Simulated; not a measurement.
# B16N15, PBE: a self-consistent calculation at fixed positions

Program: an electronic-structure code (development build), plane waves with its own PAW datasets. The cell is a crystal's, with a point defect. It was generated, and needn't be a real material.

## Input

Lengths are in Å, energies in eV and positions fractional. Keys for the starting density, mixing and convergence are left out.

```yaml
crystal:
  lattice:
    - [-3.64479173, 3.64479173, 3.64479173]
    - [3.64479173, -3.64479173, 3.64479173]
    - [3.64479173, 3.64479173, -3.64479173]
  atoms:
    - { symbol: B, position: [0.0, 0.0, 0.0], spin: 0.25 }
    - { symbol: B, position: [0.0, 0.25, 0.75], spin: 0.25 }
    - { symbol: B, position: [0.0, 0.5, 0.5] }
    - { symbol: B, position: [0.0, 0.75, 0.25] }
    - { symbol: B, position: [0.25, 0.0, 0.75], spin: 0.25 }
    - { symbol: B, position: [0.25, 0.25, 0.5] }
    - { symbol: B, position: [0.25, 0.5, 0.25] }
    - { symbol: B, position: [0.25, 0.75, 0.0] }
    - { symbol: B, position: [0.5, 0.0, 0.5] }
    - { symbol: B, position: [0.5, 0.25, 0.25] }
    - { symbol: B, position: [0.5, 0.5, 0.0] }
    - { symbol: B, position: [0.5, 0.75, 0.75] }
    - { symbol: B, position: [0.75, 0.0, 0.25] }
    - { symbol: B, position: [0.75, 0.25, 0.0] }
    - { symbol: B, position: [0.75, 0.5, 0.75] }
    - { symbol: B, position: [0.75, 0.75, 0.5], spin: 0.25 }
    - { symbol: "N", position: [0.25, 0.25, 0.25] }
    - { symbol: "N", position: [0.25, 0.5, 0.0] }
    - { symbol: "N", position: [0.25, 0.75, 0.75] }
    - { symbol: "N", position: [0.25, 0.0, 0.5] }
    - { symbol: "N", position: [0.5, 0.25, 0.0] }
    - { symbol: "N", position: [0.5, 0.5, 0.75] }
    - { symbol: "N", position: [0.5, 0.75, 0.5] }
    - { symbol: "N", position: [0.5, 0.0, 0.25] }
    - { symbol: "N", position: [0.75, 0.25, 0.75] }
    - { symbol: "N", position: [0.75, 0.5, 0.5] }
    - { symbol: "N", position: [0.75, 0.75, 0.25] }
    - { symbol: "N", position: [0.75, 0.0, 0.0] }
    - { symbol: "N", position: [0.0, 0.25, 0.5] }
    - { symbol: "N", position: [0.0, 0.5, 0.25] }
    - { symbol: "N", position: [0.0, 0.75, 0.0] }
kpoints:
  mp_grid: { grid: [4, 4, 4], shift: [0.0, 0.0, 0.0] }
magnetization:
  spin_polarized: true
scf:
  occupations: { method: fermi_dirac, width: 0.0165 }
hamiltonian:
  pseudopotentials: { kind: paw }
  xc: pbe
basis:
  ecutwfc: 420
total_charge: 2
```

## Result

- Free energy: -8308.3849 eV per cell, -268.0124 eV per atom (its zero depends on the PAW datasets)
- Energy extrapolated to zero smearing: -8308.3828 eV per cell
- Valence electrons: 121
- k-points at the start of the run: 8
- Spin: collinear, with every site's spin moment under 0.01 μB

Electrons near each atom are the smooth valence density's integral over a sphere (radii in Å: B 1.15, N 1.02). The spheres may overlap, only waves up to 11 Å⁻¹ are summed, and the values aren't ionic charges.

| Atom | Electrons |
|---|---|
| B 1 | 3.56 |
| B 2 | 3.56 |
| B 3 | 4.10 |
| B 4 | 4.10 |
| B 5 | 3.56 |
| B 6 | 4.10 |
| B 7 | 4.10 |
| B 8 | 4.10 |
| B 9 | 4.10 |
| B 10 | 4.10 |
| B 11 | 4.10 |
| B 12 | 4.10 |
| B 13 | 4.10 |
| B 14 | 4.10 |
| B 15 | 4.10 |
| B 16 | 3.56 |
| N 17 | 5.39 |
| N 18 | 5.39 |
| N 19 | 5.39 |
| N 20 | 5.39 |
| N 21 | 5.39 |
| N 22 | 5.39 |
| N 23 | 5.39 |
| N 24 | 5.39 |
| N 25 | 5.39 |
| N 26 | 5.39 |
| N 27 | 5.39 |
| N 28 | 5.39 |
| N 29 | 5.39 |
| N 30 | 5.39 |
| N 31 | 5.39 |

Long-wave Fourier components of the smooth valence density, as its integral over the cell times exp(-iG·r), in electrons:

| h k l | d, Å | Re | Im |
|---|---|---|---|
| 0 0 1 | 5.154 | 0.00 | -4.46 |
| 0 1 0 | 5.154 | -4.46 | 0.00 |
| 0 1 -1 | 5.154 | 0.00 | 4.46 |
| 1 0 0 | 5.154 | -4.46 | 0.00 |
| 1 0 -1 | 5.154 | 0.00 | 4.46 |
| 1 -1 0 | 5.154 | -4.46 | 0.00 |
| 1 1 -1 | 3.645 | 0.00 | 3.89 |
| 1 -1 1 | 3.645 | 0.00 | -3.89 |
| 1 -1 -1 | 3.645 | 0.00 | 3.89 |
| 0 1 1 | 2.976 | -0.07 | -3.46 |
| 0 1 -2 | 2.976 | 3.46 | -0.07 |
| 0 2 -1 | 2.976 | -0.07 | 3.46 |
| 1 0 1 | 2.976 | -0.07 | -3.46 |
| 1 0 -2 | 2.976 | 3.46 | -0.07 |

This state isn't known to be the ground state.
